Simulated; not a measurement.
# CH3F, PBE: a self-consistent calculation at fixed positions

Program: an electronic-structure code (development build), plane waves with its own PAW datasets. The system is an isolated atom, molecule or cluster in a periodic box.

## Input

Lengths are in Å, energies in eV and positions fractional. Keys for the starting density, mixing and convergence are left out.

```yaml
crystal:
  lattice:
    - [11.037366, 0.0, 0.0]
    - [0.0, 10.988503, 0.0]
    - [0.0, 0.0, 11.211568]
  atoms:
    - { symbol: C, position: [0.502616455, 0.496984914, 0.515055188] }
    - { symbol: H, position: [0.437270635, 0.441569546, 0.467365813] }
    - { symbol: H, position: [0.460311351, 0.560784919, 0.56952354] }
    - { symbol: F, position: [0.562080044, 0.557441864, 0.43047646] }
    - { symbol: H, position: [0.562729365, 0.439215081, 0.563229959] }
kpoints:
  mp_grid: { grid: [1, 1, 1], shift: [0.0, 0.0, 0.0] }
magnetization:
  spin_polarized: false
scf:
  occupations: { method: gaussian, width: 0.1312 }
  lower_state_search: "off"
hamiltonian:
  pseudopotentials: { kind: paw }
  xc: pbe
basis:
  ecutwfc: 420
```

## Result

- Free energy: -1106.7510 eV per cell, -221.3502 eV per atom (its zero depends on the PAW datasets)
- Energy extrapolated to zero smearing: -1106.7510 eV per cell
- Valence electrons: 14
- k-points at the start of the run: 1
- Spin: not polarised

Electrons near each atom are the smooth valence density's integral over a sphere (radii in Å: C 1.06, H 0.66, F 0.96). The spheres may overlap, only waves up to 11 Å⁻¹ are summed, and the values aren't ionic charges.

| Atom | Electrons |
|---|---|
| C 1 | 5.11 |
| H 2 | 0.90 |
| H 3 | 0.95 |
| F 4 | 6.88 |
| H 5 | 0.92 |

Long-wave Fourier components of the smooth valence density, as its integral over the cell times exp(-iG·r), in electrons:

| h k l | d, Å | Re | Im |
|---|---|---|---|
| 0 0 1 | 11.212 | -12.7 | -2.06 |
| 1 0 0 | 11.037 | -12.9 | 2.51 |
| 0 1 0 | 10.989 | -12.9 | 2.08 |
| 1 0 1 | 7.865 | 12.8 | -0.38 |
| 1 0 -1 | 7.865 | 10.7 | -4.03 |
| 0 1 1 | 7.848 | 12.8 | 0.07 |
| 0 1 -1 | 7.848 | 10.8 | -3.68 |
| 1 1 0 | 7.787 | 11.1 | -4.18 |
| 1 -1 0 | 7.787 | 12.8 | -0.41 |
| 1 1 1 | 6.396 | -11.9 | 2.48 |
| 1 1 -1 | 6.396 | -8.31 | 4.83 |
| 1 -1 1 | 6.396 | -11.7 | -1.77 |
| 1 -1 -1 | 6.396 | -11.6 | 2.52 |
| 0 0 2 | 5.606 | 9.45 | 3.50 |

This state isn't known to be the ground state.
